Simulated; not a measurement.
# Ge2H8, PBE: a self-consistent calculation at fixed positions

Program: an electronic-structure code (development build), plane waves with its own PAW datasets. The cell is a known structure type with other elements put in, then strained and with its atoms displaced. It was generated, and needn't be a real material.

## Input

Lengths are in Å, energies in eV and positions fractional. Keys for the starting density, mixing and convergence are left out.

```yaml
crystal:
  lattice:
    - [9.6e-05, 4.300068, 0.016581]
    - [4.129368, -2.14994, -0.00743]
    - [-0.143999, 2.122182, -7.148701]
  atoms:
    - { symbol: Ge, position: [0.929999, 0.758838, 0.744413] }
    - { symbol: Ge, position: [0.069381, 0.226731, 0.255913] }
    - { symbol: H, position: [0.991523, 0.479063, 0.816517] }
    - { symbol: H, position: [0.303236, 0.02845, 0.69822] }
    - { symbol: H, position: [0.025138, 0.54269, 0.21212] }
    - { symbol: H, position: [0.641946, 0.969852, 0.328993] }
    - { symbol: H, position: [0.766412, 0.667914, 0.576954] }
    - { symbol: H, position: [0.693662, 0.85765, 0.926235] }
    - { symbol: H, position: [0.218962, 0.337049, 0.426057] }
    - { symbol: H, position: [0.317219, 0.1546, 0.057205] }
kpoints:
  mp_grid: { grid: [5, 4, 3], shift: [0.0, 0.0, 0.5] }
magnetization:
  spin_polarized: false
scf:
  occupations: { method: fermi_dirac }
  lower_state_search: "off"
hamiltonian:
  pseudopotentials: { kind: paw }
  xc: pbe
basis:
  ecutwfc: 420
```

## Result

- Free energy: -8715.1728 eV per cell, -871.5173 eV per atom (its zero depends on the PAW datasets)
- Energy extrapolated to zero smearing: -8715.1728 eV per cell
- Valence electrons: 36
- k-points at the start of the run: 31
- Spin: not polarised

Electrons near each atom are the smooth valence density's integral over a sphere (radii in Å: Ge 1.40, H 0.66). The spheres may overlap, only waves up to 11 Å⁻¹ are summed, and the values aren't ionic charges.

| Atom | Electrons |
|---|---|
| Ge 1 | 13.51 |
| Ge 2 | 13.32 |
| H 3 | 0.64 |
| H 4 | 0.72 |
| H 5 | 0.64 |
| H 6 | 0.63 |
| H 7 | 0.69 |
| H 8 | 0.65 |
| H 9 | 0.70 |
| H 10 | 0.62 |

Long-wave Fourier components of the smooth valence density, as its integral over the cell times exp(-iG·r), in electrons:

| h k l | d, Å | Re | Im |
|---|---|---|---|
| 0 0 1 | 7.157 | -1.01 | 0.12 |
| 0 1 0 | 4.129 | 2.36 | 0.22 |
| 1 0 0 | 3.700 | 19.9 | -0.12 |
| 1 -1 1 | 3.688 | 18.4 | -0.59 |
| 1 -1 0 | 3.683 | 10.9 | -0.49 |
| 1 0 1 | 3.670 | -9.83 | 0.04 |
| 0 1 -1 | 3.608 | 22.0 | 0.75 |
| 0 0 2 | 3.578 | -21.4 | 0.54 |
| 0 1 1 | 3.545 | -21.2 | -0.77 |
| 1 0 -1 | 3.003 | 7.78 | -0.15 |
| 1 -1 2 | 2.983 | -11.1 | 0.32 |
| 1 -1 -1 | 2.975 | -18.4 | 0.27 |
| 1 0 2 | 2.956 | -18.3 | 0.24 |
| 0 1 -2 | 2.732 | -3.01 | -0.35 |

This state isn't known to be the ground state.
